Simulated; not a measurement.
# Ru2PrSi2, a composed functional: a self-consistent calculation at fixed positions

Program: an electronic-structure code (development build), plane waves with its own PAW datasets. The cell is a known structure type with other elements put in, at an estimated volume. It was generated, and needn't be a real material.

## Input

Lengths are in Å, energies in eV and positions fractional. Keys for the starting density, mixing and convergence are left out.

```yaml
crystal:
  lattice:
    - [0.0, 4.151835, 0.0]
    - [4.151835, 0.0, 0.0]
    - [2.075917, 2.075917, -4.880329]
  atoms:
    - { symbol: Ru, position: [0.75, 0.25, 0.5] }
    - { symbol: Ru, position: [0.25, 0.75, 0.5] }
    - { symbol: Pr, position: [0.0, 0.0, 0.0] }
    - { symbol: Si, position: [0.375, 0.375, 0.25] }
    - { symbol: Si, position: [0.625, 0.625, 0.75] }
kpoints:
  mp_grid: { grid: [5, 5, 4], shift: [0.0, 0.0, 0.5] }
magnetization:
  spin_polarized: false
scf:
  occupations: { method: fermi_dirac }
  lower_state_search: "off"
hamiltonian:
  pseudopotentials: { kind: paw }
  xc: { exchange: slater, correlation: pbe }
basis:
  ecutwfc: 420
```

## Result

- Free energy: -19297.2905 eV per cell, -3859.4581 eV per atom (its zero depends on the PAW datasets)
- Energy extrapolated to zero smearing: -19297.0858 eV per cell
- Valence electrons: 53
- k-points at the start of the run: 30
- Spin: not polarised

Electrons near each atom are the smooth valence density's integral over a sphere (radii in Å: Ru 1.40, Pr 1.40, Si 1.40). The spheres may overlap, only waves up to 11 Å⁻¹ are summed, and the values aren't ionic charges.

| Atom | Electrons |
|---|---|
| Ru 1 | 15.38 |
| Ru 2 | 15.38 |
| Pr 3 | 10.40 |
| Si 4 | 3.90 |
| Si 5 | 3.90 |

Long-wave Fourier components of the smooth valence density, as its integral over the cell times exp(-iG·r), in electrons:

| h k l | d, Å | Re | Im |
|---|---|---|---|
| 0 0 1 | 4.880 | -17.1 | 0.00 |
| 0 1 0 | 3.821 | 4.89 | 0.00 |
| 0 1 1 | 3.821 | 4.89 | 0.00 |
| 1 0 0 | 3.821 | 4.89 | 0.00 |
| 1 0 1 | 3.821 | 4.89 | 0.00 |
| 1 1 1 | 2.936 | -11.6 | 0.00 |
| 1 -1 0 | 2.936 | -11.6 | 0.00 |
| 0 1 2 | 2.561 | 5.09 | 0.00 |
| 0 1 -1 | 2.561 | 5.09 | 0.00 |
| 1 0 2 | 2.561 | 5.09 | 0.00 |
| 1 0 -1 | 2.561 | 5.09 | 0.00 |
| 1 1 0 | 2.516 | 19.9 | 0.00 |
| 1 1 2 | 2.516 | 19.9 | 0.00 |
| 1 -1 1 | 2.516 | 19.9 | 0.00 |

This state isn't known to be the ground state.
